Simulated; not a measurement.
# P4Ge, r2SCAN: a self-consistent calculation at fixed positions

Program: an electronic-structure code (development build), plane waves with its own PAW datasets. The cell is a known structure type with other elements put in, at an estimated volume. It was generated, and needn't be a real material.

## Input

Lengths are in Å, energies in eV and positions fractional. Keys for the starting density, mixing and convergence are left out.

```yaml
crystal:
  lattice:
    - [-3.067436, 3.067436, 3.067436]
    - [3.067436, -3.067436, 3.067436]
    - [3.067436, 3.067436, -3.067436]
  atoms:
    - { symbol: P, position: [0.3496, 0.3496, 0.3496] }
    - { symbol: P, position: [0.6504, 0.0, 0.0] }
    - { symbol: P, position: [0.0, 0.0, 0.6504] }
    - { symbol: P, position: [0.0, 0.6504, 0.0] }
    - { symbol: Ge, position: [0.0, 0.0, 0.0] }
kpoints:
  mp_grid: { grid: [4, 4, 4], shift: [0.5, 0.5, 0.5] }
magnetization:
  spin_polarized: false
scf:
  occupations: { method: fermi_dirac }
  lower_state_search: "off"
hamiltonian:
  pseudopotentials: { kind: paw }
  xc: r2scan
basis:
  ecutwfc: 500
```

## Result

- Free energy: -7324.8305 eV per cell, -1464.9661 eV per atom (its zero depends on the PAW datasets)
- Energy extrapolated to zero smearing: -7324.7928 eV per cell
- Valence electrons: 34
- k-points at the start of the run: 6
- Spin: not polarised

Electrons near each atom are the smooth valence density's integral over a sphere (radii in Å: P 1.39, Ge 1.40). The spheres may overlap, only waves up to 11 Å⁻¹ are summed, and the values aren't ionic charges.

| Atom | Electrons |
|---|---|
| P 1 | 4.69 |
| P 2 | 4.69 |
| P 3 | 4.69 |
| P 4 | 4.69 |
| Ge 5 | 15.57 |

Long-wave Fourier components of the smooth valence density, as its integral over the cell times exp(-iG·r), in electrons:

| h k l | d, Å | Re | Im |
|---|---|---|---|
| 0 0 1 | 4.338 | 13.9 | 0.00 |
| 0 1 0 | 4.338 | 13.9 | 0.00 |
| 0 1 -1 | 4.338 | 13.9 | 0.00 |
| 1 0 0 | 4.338 | 13.9 | 0.00 |
| 1 0 -1 | 4.338 | 13.9 | 0.00 |
| 1 -1 0 | 4.338 | 13.9 | 0.00 |
| 1 1 -1 | 3.067 | 5.80 | 0.00 |
| 1 -1 1 | 3.067 | 5.80 | 0.00 |
| 1 -1 -1 | 3.067 | 5.80 | 0.00 |
| 0 1 1 | 2.505 | 8.25 | 2.66 |
| 0 1 -2 | 2.505 | 8.25 | 2.66 |
| 0 2 -1 | 2.505 | 8.25 | -2.66 |
| 1 0 1 | 2.505 | 8.25 | 2.66 |
| 1 0 -2 | 2.505 | 8.25 | 2.66 |

This state isn't known to be the ground state.
